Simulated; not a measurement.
# Si2V6, revPBE: a self-consistent calculation at fixed positions

Program: an electronic-structure code (development build), plane waves with its own PAW datasets. The cell matches entry 1541176 of the Crystallography Open Database, at 1.000 times its volume per atom.

## Input

Lengths are in Å, energies in eV and positions fractional. Keys for the starting density, mixing and convergence are left out.

```yaml
crystal:
  lattice:
    - [4.70518061, 0.0, 0.0]
    - [0.0, 4.70518061, 0.0]
    - [0.0, 0.0, 4.70518061]
  atoms:
    - { symbol: Si, position: [0.0, 0.0, 0.0] }
    - { symbol: Si, position: [0.5, 0.5, 0.5] }
    - { symbol: V, position: [0.25, 0.0, 0.5], spin: 2, spin_axis: [-0.23613, -0.21132, 0.94847] }
    - { symbol: V, position: [0.5, 0.75, 0.0], spin: 2, spin_axis: [0.34938, -0.20872, 0.91344] }
    - { symbol: V, position: [0.75, 0.0, 0.5], spin: 2, spin_axis: [-0.55303, -0.53539, 0.63837] }
    - { symbol: V, position: [0.5, 0.25, 0.0], spin: 2, spin_axis: [0.2461, -0.46261, 0.85172] }
    - { symbol: V, position: [0.0, 0.5, 0.75], spin: 2, spin_axis: [0.33523, -0.19506, -0.92172] }
    - { symbol: V, position: [0.0, 0.5, 0.25], spin: 2, spin_axis: [-0.05298, -0.06451, -0.99651] }
kpoints:
  mp_grid: { grid: [4, 4, 4], shift: [0.5, 0.5, 0.5] }
magnetization:
  noncollinear: true
  spin_orbit: false
scf:
  occupations: { method: fermi_dirac }
hamiltonian:
  pseudopotentials: { kind: paw }
  xc: revpbe
basis:
  ecutwfc: 420
```

## Result

- Free energy: -18773.2445 eV per cell, -2346.6556 eV per atom (its zero depends on the PAW datasets)
- Energy extrapolated to zero smearing: -18773.0607 eV per cell
- Valence electrons: 86
- k-points at the start of the run: 64
- Spin: spinor wavefunctions, with every site's spin moment under 0.01 μB

Electrons near each atom are the smooth valence density's integral over a sphere (radii in Å: Si 1.40, V 1.40). The spheres may overlap, only waves up to 11 Å⁻¹ are summed, and the values aren't ionic charges.

| Atom | Electrons |
|---|---|
| Si 1 | 3.81 |
| Si 2 | 3.81 |
| V 3 | 12.60 |
| V 4 | 12.60 |
| V 5 | 12.60 |
| V 6 | 12.60 |
| V 7 | 12.60 |
| V 8 | 12.60 |

Long-wave Fourier components of the smooth valence density, as its integral over the cell times exp(-iG·r), in electrons:

| h k l | d, Å | Re | Im |
|---|---|---|---|
| 0 1 1 | 3.327 | -15.2 | 0.00 |
| 0 1 -1 | 3.327 | -15.2 | 0.00 |
| 1 0 1 | 3.327 | -15.2 | 0.00 |
| 1 0 -1 | 3.327 | -15.2 | 0.00 |
| 1 1 0 | 3.327 | -15.2 | 0.00 |
| 1 -1 0 | 3.327 | -15.2 | 0.00 |
| 0 0 2 | 2.353 | 14.4 | 0.00 |
| 0 2 0 | 2.353 | 14.4 | 0.00 |
| 2 0 0 | 2.353 | 14.4 | 0.00 |
| 0 1 2 | 2.104 | 24.0 | 0.00 |
| 0 1 -2 | 2.104 | 24.0 | 0.00 |
| 0 2 1 | 2.104 | -24.0 | 0.00 |
| 0 2 -1 | 2.104 | -24.0 | 0.00 |
| 1 0 2 | 2.104 | -24.0 | 0.00 |

This state isn't known to be the ground state.
